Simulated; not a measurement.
# LuO6RuBa2, a composed functional: a self-consistent calculation at fixed positions

Program: an electronic-structure code (development build), plane waves with its own PAW datasets. The cell is strained, with displaced atoms. It was generated, and needn't be a real material.

## Input

Lengths are in Å, energies in eV and positions fractional. Keys for the starting density, mixing and convergence are left out.

```yaml
crystal:
  lattice:
    - [-0.002995, 4.263391, 4.259179]
    - [4.271885, -0.008549, 4.264733]
    - [4.273429, 4.270488, -0.010092]
  atoms:
    - { symbol: Lu, position: [0.995798, 0.021011, 0.986503] }
    - { symbol: O, position: [0.676831, 0.283437, 0.298102] }
    - { symbol: O, position: [0.266065, 0.760585, 0.240176] }
    - { symbol: O, position: [0.277144, 0.761261, 0.723486] }
    - { symbol: O, position: [0.721701, 0.30012, 0.699397] }
    - { symbol: O, position: [0.297457, 0.246793, 0.727927] }
    - { symbol: O, position: [0.716254, 0.747045, 0.274562] }
    - { symbol: Ru, position: [0.518863, 0.536437, 0.486436] }
    - { symbol: Ba, position: [0.234764, 0.263148, 0.268529] }
    - { symbol: Ba, position: [0.78254, 0.755253, 0.771347] }
kpoints:
  mp_grid: { grid: [4, 4, 4], shift: [0.0, 0.0, 0.5] }
magnetization:
  spin_polarized: false
scf:
  occupations: { method: fermi_dirac, width: 0.0651 }
  lower_state_search: "off"
hamiltonian:
  pseudopotentials: { kind: paw }
  xc: { exchange: r2scan, correlation: pbe }
basis:
  ecutwfc: 500
```

## Result

- Free energy: -35979.4565 eV per cell, -3597.9456 eV per atom (its zero depends on the PAW datasets)
- Energy extrapolated to zero smearing: -35979.3852 eV per cell
- Valence electrons: 97
- k-points at the start of the run: 32
- Spin: not polarised

Electrons near each atom are the smooth valence density's integral over a sphere (radii in Å: Lu 1.40, O 0.95, Ru 1.40, Ba 1.40). The spheres may overlap, only waves up to 11 Å⁻¹ are summed, and the values aren't ionic charges.

| Atom | Electrons |
|---|---|
| Lu 1 | 22.89 |
| O 2 | 5.68 |
| O 3 | 5.65 |
| O 4 | 5.70 |
| O 5 | 5.78 |
| O 6 | 5.64 |
| O 7 | 5.83 |
| Ru 8 | 16.26 |
| Ba 9 | 7.34 |
| Ba 10 | 7.33 |

Long-wave Fourier components of the smooth valence density, as its integral over the cell times exp(-iG·r), in electrons:

| h k l | d, Å | Re | Im |
|---|---|---|---|
| 0 0 1 | 4.939 | 2.88 | 0.65 |
| 0 1 0 | 4.936 | 6.12 | 0.44 |
| 1 0 0 | 4.928 | 2.60 | 1.26 |
| 1 1 1 | 4.923 | 4.50 | 2.99 |
| 0 1 1 | 4.274 | 32.2 | 1.63 |
| 1 0 1 | 4.271 | 32.3 | 1.74 |
| 1 1 0 | 4.267 | 30.9 | -6.30 |
| 0 1 -1 | 3.024 | 24.4 | -3.79 |
| 1 -1 0 | 3.022 | 25.3 | -1.17 |
| 1 0 -1 | 3.021 | 26.1 | -5.17 |
| 1 1 2 | 3.021 | 24.6 | -4.18 |
| 1 2 1 | 3.018 | 22.9 | -8.54 |
| 2 1 1 | 3.013 | 23.6 | -4.63 |
| 0 1 2 | 2.578 | 8.26 | -0.29 |

This state isn't known to be the ground state.
